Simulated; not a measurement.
# HgF2, PBE: a self-consistent calculation at fixed positions

Program: an electronic-structure code (development build), plane waves with its own PAW datasets. The cell is a known structure type with other elements put in, at an estimated volume. It was generated, and needn't be a real material.

## Input

Lengths are in Å, energies in eV and positions fractional. Keys for the starting density, mixing and convergence are left out.

```yaml
crystal:
  lattice:
    - [0.0, 2.734172, 2.734172]
    - [2.734172, 0.0, 2.734172]
    - [2.734172, 2.734172, 0.0]
  atoms:
    - { symbol: Hg, position: [0.0, 0.0, 0.0] }
    - { symbol: F, position: [0.25, 0.25, 0.25] }
    - { symbol: F, position: [0.75, 0.75, 0.75] }
kpoints:
  mp_grid: { grid: [6, 6, 6], shift: [0.0, 0.0, 0.0] }
magnetization:
  spin_polarized: false
scf:
  occupations: { method: fermi_dirac }
  lower_state_search: "off"
hamiltonian:
  pseudopotentials: { kind: paw }
  xc: pbe
basis:
  ecutwfc: 420
```

## Result

- Free energy: -15428.6936 eV per cell, -5142.8979 eV per atom (its zero depends on the PAW datasets)
- Energy extrapolated to zero smearing: -15428.6932 eV per cell
- Valence electrons: 34
- k-points at the start of the run: 16
- Spin: not polarised

Electrons near each atom are the smooth valence density's integral over a sphere (radii in Å: Hg 1.40, F 0.96). The spheres may overlap, only waves up to 11 Å⁻¹ are summed, and the values aren't ionic charges.

| Atom | Electrons |
|---|---|
| Hg 1 | 18.35 |
| F 2 | 6.67 |
| F 3 | 6.67 |

Long-wave Fourier components of the smooth valence density, as its integral over the cell times exp(-iG·r), in electrons:

| h k l | d, Å | Re | Im |
|---|---|---|---|
| 0 0 1 | 3.157 | 13.0 | 0.00 |
| 0 1 0 | 3.157 | 13.0 | 0.00 |
| 1 0 0 | 3.157 | 13.0 | 0.00 |
| 1 1 1 | 3.157 | 13.0 | 0.00 |
| 0 1 1 | 2.734 | 1.15 | 0.00 |
| 1 0 1 | 2.734 | 1.15 | 0.00 |
| 1 1 0 | 2.734 | 1.15 | 0.00 |
| 0 1 -1 | 1.933 | 15.1 | 0.00 |
| 1 0 -1 | 1.933 | 15.1 | 0.00 |
| 1 1 2 | 1.933 | 15.1 | 0.00 |
| 1 2 1 | 1.933 | 15.1 | 0.00 |
| 1 -1 0 | 1.933 | 15.1 | 0.00 |
| 2 1 1 | 1.933 | 15.1 | 0.00 |
| 0 1 2 | 1.649 | 5.50 | 0.00 |

This state isn't known to be the ground state.
